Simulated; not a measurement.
# Cu8O4Cl8, PBE +U: a self-consistent calculation at fixed positions

Program: an electronic-structure code (development build), plane waves with its own PAW datasets. The cell matches entry 2002180 of the Crystallography Open Database, at 1.021 times its volume per atom.

## Input

Lengths are in Å, energies in eV and positions fractional. Keys for the starting density, mixing and convergence are left out.

```yaml
crystal:
  lattice:
    - [4.8838881, 4.83554773, 7.5149135]
    - [-4.8838881, 4.83554773, 0.0]
    - [4.8838881, 4.83554773, 0.0]
  atoms:
    - { symbol: Cu, position: [0.0, 0.0, 0.0] }
    - { symbol: Cu, position: [0.5, 0.5, 0.0] }
    - { symbol: Cu, position: [0.0, 0.0, 0.5] }
    - { symbol: Cu, position: [0.5, 0.5, 0.5] }
    - { symbol: Cu, position: [0.25, 0.25, 0.0] }
    - { symbol: Cu, position: [0.75, 0.75, 0.0] }
    - { symbol: Cu, position: [0.25, 0.75, 0.0] }
    - { symbol: Cu, position: [0.75, 0.25, 0.0] }
    - { symbol: O, position: [0.125, 0.0, 0.125] }
    - { symbol: O, position: [0.625, 0.5, 0.125] }
    - { symbol: O, position: [0.375, 0.5, 0.875] }
    - { symbol: O, position: [0.875, 0.0, 0.875] }
    - { symbol: Cl, position: [0.125, 0.301, 0.824] }
    - { symbol: Cl, position: [0.625, 0.801, 0.824] }
    - { symbol: Cl, position: [0.125, 0.699, 0.426] }
    - { symbol: Cl, position: [0.625, 0.199, 0.426] }
    - { symbol: Cl, position: [0.375, 0.199, 0.176] }
    - { symbol: Cl, position: [0.875, 0.699, 0.176] }
    - { symbol: Cl, position: [0.375, 0.801, 0.574] }
    - { symbol: Cl, position: [0.875, 0.301, 0.574] }
kpoints:
  mp_grid: { grid: [3, 3, 4], shift: [0.5, 0.0, 0.0] }
magnetization:
  spin_polarized: true
scf:
  occupations: { method: cold, width: 0.2225 }
hamiltonian:
  pseudopotentials: { kind: paw }
  xc: pbe
  hubbard:
    projectors: all-electron-ortho-atomic
    sites: [{ species: Cu, l: d, u_eff: 3.97 }]
basis:
  ecutwfc: 420
```

## Result

- Free energy: -63902.4375 eV per cell, -3195.1219 eV per atom (its zero depends on the PAW datasets)
- Energy extrapolated to zero smearing: -63902.4375 eV per cell
- Valence electrons: 232
- k-points at the start of the run: 19 (the crystal's symmetry wasn't imposed)
- Spin: collinear

Electrons near each atom are the smooth valence density's integral over a sphere (radii in Å: Cu 1.40, O 0.95, Cl 1.28). The spheres may overlap, only waves up to 11 Å⁻¹ are summed, and the values aren't ionic charges. The spin moments are the program's own, from other spheres that don't overlap.

| Atom | Electrons | Spin moment, μB |
|---|---|---|
| Cu 1 | 18.69 | -0.53 |
| Cu 2 | 18.69 | 0.53 |
| Cu 3 | 18.69 | 0.53 |
| Cu 4 | 18.69 | -0.53 |
| Cu 5 | 18.69 | 0.53 |
| Cu 6 | 18.69 | -0.53 |
| Cu 7 | 18.69 | -0.53 |
| Cu 8 | 18.69 | 0.53 |
| O 9 | 5.65 | 0.00 |
| O 10 | 5.65 | 0.00 |
| O 11 | 5.65 | 0.00 |
| O 12 | 5.65 | 0.00 |
| Cl 13 | 6.22 | 0.00 |
| Cl 14 | 6.22 | 0.00 |
| Cl 15 | 6.22 | 0.00 |
| Cl 16 | 6.22 | 0.00 |
| Cl 17 | 6.22 | 0.14 |
| Cl 18 | 6.22 | -0.14 |
| Cl 19 | 6.22 | -0.14 |
| Cl 20 | 6.22 | 0.14 |

Long-wave Fourier components of the smooth valence density, as the integral over the cell of the density times exp(-iG·r), in electrons:

| h k l | d, Å | Re | Im |
|---|---|---|---|
| 0 0 1 | 5.072 | 73.4 | 0.00 |
| 1 1 0 | 5.072 | 73.4 | 0.00 |
| 1 -1 0 | 5.072 | 73.4 | 0.00 |
| 2 0 1 | 5.072 | -73.4 | 0.00 |
| 1 1 1 | 4.835 | 0.00 | -0.03 |
| 0 2 0 | 3.436 | -7.49 | 0.00 |
| 2 0 2 | 3.436 | 7.49 | 0.00 |
| 1 1 -1 | 2.978 | -4.56 | 0.00 |
| 3 -1 1 | 2.978 | 4.56 | 0.00 |
| 1 -1 -1 | 2.967 | 45.1 | 0.00 |
| 3 1 1 | 2.967 | -45.1 | 0.00 |
| 0 2 -1 | 2.854 | -29.5 | 0.00 |
| 1 -1 2 | 2.854 | 29.5 | 0.00 |
| 2 -2 1 | 2.854 | 29.5 | 0.00 |

This state isn't known to be the ground state.
